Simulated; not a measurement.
# KCeS2, a composed functional: a self-consistent calculation at fixed positions

Program: an electronic-structure code (development build), plane waves with its own PAW datasets. The cell is a known structure type with other elements put in, then strained and with its atoms displaced. It was generated, and needn't be a real material.

## Input

Lengths are in Å, energies in eV and positions fractional. Keys for the starting density, mixing and convergence are left out.

```yaml
crystal:
  lattice:
    - [4.237844, -8.3e-05, -0.009808]
    - [-2.118994, 3.688846, -0.04296]
    - [-2.136146, 1.13272, 7.302389]
  atoms:
    - { symbol: K, position: [0.043515, 0.981269, 0.981839] }
    - { symbol: Ce, position: [0.5861, 0.596032, 0.47062] }
    - { symbol: S, position: [0.209689, 0.758636, 0.733666] }
    - { symbol: S, position: [0.702164, 0.204115, 0.275216] }
kpoints:
  mp_grid: { grid: [5, 5, 3], shift: [0.0, 0.0, 0.0] }
magnetization:
  spin_polarized: false
scf:
  occupations: { method: fermi_dirac, width: 0.0988 }
  lower_state_search: "off"
hamiltonian:
  pseudopotentials: { kind: paw }
  xc: { exchange: rpbe, correlation: lyp }
basis:
  ecutwfc: 420
```

## Result

- Free energy: -9942.7274 eV per cell, -2485.6819 eV per atom (its zero depends on the PAW datasets)
- Energy extrapolated to zero smearing: -9942.5717 eV per cell
- Valence electrons: 33
- k-points at the start of the run: 38
- Spin: not polarised

Electrons near each atom are the smooth valence density's integral over a sphere (radii in Å: K 1.40, Ce 1.40, S 1.32). The spheres may overlap, only waves up to 11 Å⁻¹ are summed, and the values aren't ionic charges.

| Atom | Electrons |
|---|---|
| K 1 | 7.91 |
| Ce 2 | 9.35 |
| S 3 | 5.36 |
| S 4 | 5.48 |

Long-wave Fourier components of the smooth valence density, as its integral over the cell times exp(-iG·r), in electrons:

| h k l | d, Å | Re | Im |
|---|---|---|---|
| 0 0 1 | 7.311 | -3.25 | -0.79 |
| 0 0 2 | 3.656 | 4.45 | 3.94 |
| 0 1 0 | 3.652 | 2.16 | 4.29 |
| 1 -1 -1 | 3.619 | -0.93 | -2.12 |
| 1 0 0 | 3.614 | 0.38 | 1.49 |
| 1 0 -1 | 3.502 | 3.16 | -8.10 |
| 1 -1 0 | 3.494 | 4.34 | -2.92 |
| 0 1 1 | 3.468 | 4.00 | -1.67 |
| 0 1 -1 | 3.098 | 14.1 | -2.59 |
| 1 -1 -2 | 3.040 | 14.2 | -3.19 |
| 1 0 1 | 3.029 | 14.8 | -1.03 |
| 1 0 -2 | 2.841 | 3.00 | 1.56 |
| 1 -1 1 | 2.830 | 1.96 | -2.14 |
| 0 1 2 | 2.787 | 0.95 | 2.62 |

This state isn't known to be the ground state.
